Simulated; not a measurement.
# O2, r2SCAN: a self-consistent calculation at fixed positions

Program: an electronic-structure code (development build), plane waves with its own PAW datasets. The system is an isolated atom, molecule or cluster in a periodic box.

## Input

Lengths are in Å, energies in eV and positions fractional. Keys for the starting density, mixing and convergence are left out.

```yaml
crystal:
  lattice:
    - [8.764919, 0.0, 0.0]
    - [0.0, 10.193898, 0.0]
    - [0.0, 0.0, 8.290463]
  atoms:
    - { symbol: O, position: [0.444624494, 0.400127404, 0.522366358], spin: 1.0 }
    - { symbol: O, position: [0.555375506, 0.599872596, 0.477633642], spin: 1.0 }
kpoints:
  mp_grid: { grid: [1, 1, 1], shift: [0.0, 0.0, 0.0] }
magnetization:
  spin_polarized: true
scf:
  occupations: { method: fermi_dirac, width: 0.0481 }
hamiltonian:
  pseudopotentials: { kind: paw }
  xc: r2scan
basis:
  ecutwfc: 500
```

## Result

- Free energy: -1126.5037 eV per cell, -563.2519 eV per atom (its zero depends on the PAW datasets)
- Energy extrapolated to zero smearing: -1126.5037 eV per cell
- Valence electrons: 12
- k-points at the start of the run: 1 (the crystal's symmetry wasn't imposed)
- Spin: collinear
- Total spin moment of the cell: about 4.0 μB

Electrons near each atom are the smooth valence density's integral over a sphere (radii in Å: O 0.95). The spheres may overlap, only waves up to 11 Å⁻¹ are summed, and the values aren't ionic charges. The spin moments are the program's own, from other spheres that don't overlap.

| Atom | Electrons | Spin moment, μB |
|---|---|---|
| O 1 | 5.06 | 1.78 |
| O 2 | 5.01 | 1.88 |

Long-wave Fourier components of the smooth valence density, as its integral over the cell times exp(-iG·r), in electrons:

| h k l | d, Å | Re | Im |
|---|---|---|---|
| 0 1 0 | 10.194 | -9.38 | -0.06 |
| 1 0 0 | 8.765 | -10.8 | -0.02 |
| 0 0 1 | 8.290 | -11.3 | 0.01 |
| 1 1 0 | 6.646 | 6.22 | 0.11 |
| 1 -1 0 | 6.646 | 10.7 | -0.01 |
| 0 1 1 | 6.432 | 9.76 | 0.03 |
| 0 1 -1 | 6.432 | 7.96 | 0.08 |
| 1 0 1 | 6.023 | 10.8 | 0.02 |
| 1 0 -1 | 6.023 | 9.61 | 0.01 |
| 1 1 1 | 5.186 | -7.14 | -0.08 |
| 1 1 -1 | 5.186 | -4.63 | -0.10 |
| 1 -1 1 | 5.186 | -9.73 | 0.03 |
| 1 -1 -1 | 5.186 | -10.4 | -0.01 |
| 0 2 0 | 5.097 | 3.25 | 0.13 |

This state isn't known to be the ground state.
